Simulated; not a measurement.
# Nb3C3, PBE0: a self-consistent calculation at fixed positions

Program: an electronic-structure code (development build), plane waves with its own PAW datasets. The cell is a known structure type with other elements put in, at an estimated volume. It was generated, and needn't be a real material.

## Input

Lengths are in Å, energies in eV and positions fractional. Keys for the starting density, mixing and convergence are left out.

```yaml
crystal:
  lattice:
    - [5.09216041, 0.0, 0.0]
    - [-2.5460802, 4.40994222, 0.0]
    - [0.0, 0.0, 2.85262983]
  atoms:
    - { symbol: Nb, position: [0.0, 0.0, 0.0], spin: 1.0 }
    - { symbol: Nb, position: [0.33333, 0.66667, 0.5], spin: -1.0 }
    - { symbol: Nb, position: [0.66666, 0.33333, 0.5], spin: 1.0 }
    - { symbol: C, position: [0.5, 0.0, 0.0] }
    - { symbol: C, position: [0.5, 0.5, 0.0] }
    - { symbol: C, position: [0.0, 0.5, 0.0] }
kpoints:
  mp_grid: { grid: [4, 4, 6], shift: [0, 0, 0] }
magnetization:
  spin_polarized: true
scf:
  occupations: { method: fermi_dirac, width: 0.0403 }
hamiltonian:
  pseudopotentials: { kind: paw }
  xc: pbe0
basis:
  ecutwfc: 420
```

## Result

- Free energy: -14413.4136 eV per cell, -2402.2356 eV per atom (its zero depends on the PAW datasets)
- Energy extrapolated to zero smearing: -14413.4136 eV per cell
- Valence electrons: 51
- k-points at the start of the run: 16
- Spin: collinear
- Total spin moment of the cell: about 0.3 μB

Electrons near each atom are the smooth valence density's integral over a sphere (radii in Å: Nb 1.40, C 1.06). The spheres may overlap, only waves up to 11 Å⁻¹ are summed, and the values aren't ionic charges. The spin moments are the program's own, from other spheres that don't overlap.

| Atom | Electrons | Spin moment, μB |
|---|---|---|
| Nb 1 | 11.23 | 0.16 |
| Nb 2 | 12.55 | 0.01 |
| Nb 3 | 12.55 | 0.01 |
| C 4 | 4.24 | 0.01 |
| C 5 | 4.24 | 0.01 |
| C 6 | 4.24 | 0.01 |

Long-wave Fourier components of the smooth valence density, as its integral over the cell times exp(-iG·r), in electrons:

| h k l | d, Å | Re | Im |
|---|---|---|---|
| 0 1 0 | 4.410 | -3.23 | 0.00 |
| 1 0 0 | 4.410 | -3.23 | 0.00 |
| 1 -1 0 | 4.410 | -3.23 | 0.00 |
| 0 0 1 | 2.853 | 0.26 | 0.00 |
| 1 1 0 | 2.546 | 14.7 | 0.00 |
| 1 -2 0 | 2.546 | 14.7 | 0.00 |
| 2 -1 0 | 2.546 | 14.7 | 0.00 |
| 0 1 1 | 2.395 | 8.13 | 0.00 |
| 0 1 -1 | 2.395 | 8.13 | 0.00 |
| 1 0 1 | 2.395 | 8.13 | 0.00 |
| 1 0 -1 | 2.395 | 8.13 | 0.00 |
| 1 -1 1 | 2.395 | 8.13 | 0.00 |
| 1 -1 -1 | 2.395 | 8.13 | 0.00 |
| 0 2 0 | 2.205 | 4.78 | 0.00 |

This state isn't known to be the ground state.
